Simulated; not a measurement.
# WSr2O6Co, r2SCAN: a self-consistent calculation at fixed positions

Program: an electronic-structure code (development build), plane waves with its own PAW datasets. The cell is a slab in vacuum. It was generated, and needn't be a real material.

## Input

Lengths are in Å, energies in eV and positions fractional. Keys for the starting density, mixing and convergence are left out.

```yaml
crystal:
  lattice:
    - [5.294978, 0.0, 0.0]
    - [2.355326, 5.11156, 0.0]
    - [0.0, 0.0, 13.290209]
  atoms:
    - { symbol: W, position: [0.333484, 0.243214, 0.292282], spin: 1.0 }
    - { symbol: Sr, position: [0.278297, 0.295611, 0.034745] }
    - { symbol: Sr, position: [0.987671, 0.917009, 0.212754] }
    - { symbol: O, position: [0.801514, 0.271455, 0.041012] }
    - { symbol: O, position: [0.301676, 0.77945, 0.042962] }
    - { symbol: O, position: [0.50383, 0.909893, 0.208705] }
    - { symbol: O, position: [0.990467, 0.429018, 0.203597] }
    - { symbol: O, position: [0.473053, 0.408668, 0.211862] }
    - { symbol: O, position: [0.791339, 0.793318, 0.043957] }
    - { symbol: Co, position: [0.620684, 0.601416, 0.125559], spin: -3.0 }
kpoints:
  mp_grid: { grid: [4, 4, 1], shift: [0.0, 0.5, 0.0] }
magnetization:
  spin_polarized: true
scf:
  occupations: { method: fermi_dirac, width: 0.0237 }
hamiltonian:
  pseudopotentials: { kind: paw }
  xc: r2scan
basis:
  ecutwfc: 500
```

## Result

- Free energy: -26046.4175 eV per cell, -2604.6417 eV per atom (its zero depends on the PAW datasets)
- Energy extrapolated to zero smearing: -26046.4148 eV per cell
- Valence electrons: 87
- k-points at the start of the run: 8
- Spin: collinear
- Total spin moment of the cell: about 0.8 μB

Electrons near each atom are the smooth valence density's integral over a sphere (radii in Å: W 1.40, Sr 1.40, O 0.95, Co 1.39). The spheres may overlap, only waves up to 11 Å⁻¹ are summed, and the values aren't ionic charges. The spin moments are the program's own, from other spheres that don't overlap.

| Atom | Electrons | Spin moment, μB |
|---|---|---|
| W 1 | 12.76 | 0.57 |
| Sr 2 | 7.96 | -0.01 |
| Sr 3 | 8.01 | 0.01 |
| O 4 | 5.47 | 0.37 |
| O 5 | 5.49 | -0.10 |
| O 6 | 5.68 | -0.01 |
| O 7 | 5.65 | 0.03 |
| O 8 | 5.82 | -0.02 |
| O 9 | 5.43 | 0.46 |
| Co 10 | 17.09 | -2.19 |

Long-wave Fourier components of the smooth valence density, as its integral over the cell times exp(-iG·r), in electrons:

| h k l | d, Å | Re | Im |
|---|---|---|---|
| 0 0 1 | 13.290 | 41.6 | -57.8 |
| 0 0 2 | 6.645 | -10.0 | -34.3 |
| 0 1 0 | 5.112 | -10.6 | -2.24 |
| 1 0 0 | 4.809 | -14.1 | -0.16 |
| 0 1 1 | 4.771 | -11.2 | 14.6 |
| 0 1 -1 | 4.771 | -5.57 | 0.85 |
| 1 1 0 | 4.590 | -7.42 | -6.87 |
| 1 0 1 | 4.522 | -6.70 | 18.9 |
| 1 0 -1 | 4.522 | -3.89 | -2.88 |
| 0 0 3 | 4.430 | -2.40 | -2.42 |
| 1 1 1 | 4.339 | -0.67 | -3.53 |
| 1 1 -1 | 4.339 | 6.47 | -16.9 |
| 0 1 2 | 4.052 | 12.1 | 17.1 |
| 0 1 -2 | 4.052 | -14.6 | -5.07 |

This state isn't known to be the ground state.
